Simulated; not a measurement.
# F6FeNb, r2SCAN +U: a self-consistent calculation at fixed positions

Program: an electronic-structure code (development build), plane waves with its own PAW datasets. The cell is strained, with displaced atoms. It was generated, and needn't be a real material.

## Input

Lengths are in Å, energies in eV and positions fractional. Keys for the starting density, mixing and convergence are left out.

```yaml
crystal:
  lattice:
    - [5.583304, 0.073969, 0.008223]
    - [-2.727593, 4.730054, 0.071261]
    - [-2.763183, 1.627348, 4.762718]
  atoms:
    - { symbol: F, position: [0.344856, 0.255229, 0.243615] }
    - { symbol: F, position: [0.756193, 0.845694, 0.269146] }
    - { symbol: F, position: [0.164316, 0.666532, 0.242341] }
    - { symbol: F, position: [0.672208, 0.729585, 0.743625] }
    - { symbol: F, position: [0.266059, 0.173493, 0.755676] }
    - { symbol: F, position: [0.839539, 0.343194, 0.725449] }
    - { symbol: Fe, position: [0.017424, 0.990458, 0.009345] }
    - { symbol: Nb, position: [0.510658, 0.505419, 0.487218] }
kpoints:
  mp_grid: { grid: [4, 4, 4], shift: [0.0, 0.0, 0.5] }
magnetization:
  spin_polarized: true
scf:
  occupations: { method: gaussian, width: 0.1 }
hamiltonian:
  pseudopotentials: { kind: paw }
  xc: r2scan
  hubbard:
    projectors: all-electron-ortho-atomic
    sites:
      - { species: Fe, l: d, u_eff: 1.72 }
      - { species: Nb, l: d, u_eff: 1.43 }
basis:
  ecutwfc: 500
```

## Result

- Free energy: -13912.3530 eV per cell, -1739.0441 eV per atom (its zero depends on the PAW datasets)
- Energy extrapolated to zero smearing: -13912.3530 eV per cell
- Valence electrons: 71
- k-points at the start of the run: 32
- Spin: collinear
- Total spin moment of the cell: about -3.0 μB

Electrons near each atom are the smooth valence density's integral over a sphere (radii in Å: F 0.96, Fe 1.40, Nb 1.40). The spheres may overlap, only waves up to 11 Å⁻¹ are summed, and the values aren't ionic charges. The spin moments are the program's own, from other spheres that don't overlap.

| Atom | Electrons | Spin moment, μB |
|---|---|---|
| F 1 | 6.76 | -0.02 |
| F 2 | 6.77 | -0.01 |
| F 3 | 6.79 | -0.03 |
| F 4 | 6.76 | -0.01 |
| F 5 | 6.75 | -0.02 |
| F 6 | 6.76 | 0.00 |
| Fe 7 | 15.29 | -3.37 |
| Nb 8 | 11.49 | 0.47 |

Long-wave Fourier components of the smooth valence density, as its integral over the cell times exp(-iG·r), in electrons:

| h k l | d, Å | Re | Im |
|---|---|---|---|
| 0 0 1 | 4.740 | 2.96 | -1.49 |
| 1 0 0 | 4.636 | 3.82 | -0.56 |
| 1 -1 -1 | 4.534 | 3.12 | -1.85 |
| 0 1 0 | 4.475 | 2.98 | 0.83 |
| 0 1 1 | 4.017 | 29.8 | -1.34 |
| 1 0 -1 | 3.986 | 29.1 | -4.11 |
| 1 -1 0 | 3.931 | 29.6 | -3.88 |
| 1 0 1 | 2.897 | 9.18 | -4.11 |
| 1 -1 -2 | 2.868 | 9.61 | -3.21 |
| 0 1 -1 | 2.807 | 9.56 | 1.65 |
| 1 1 0 | 2.793 | 4.03 | -0.13 |
| 2 -1 -1 | 2.791 | 4.96 | -3.74 |
| 1 -2 -1 | 2.729 | 2.14 | 0.53 |
| 0 1 2 | 2.477 | 4.17 | 0.80 |

This state isn't known to be the ground state.
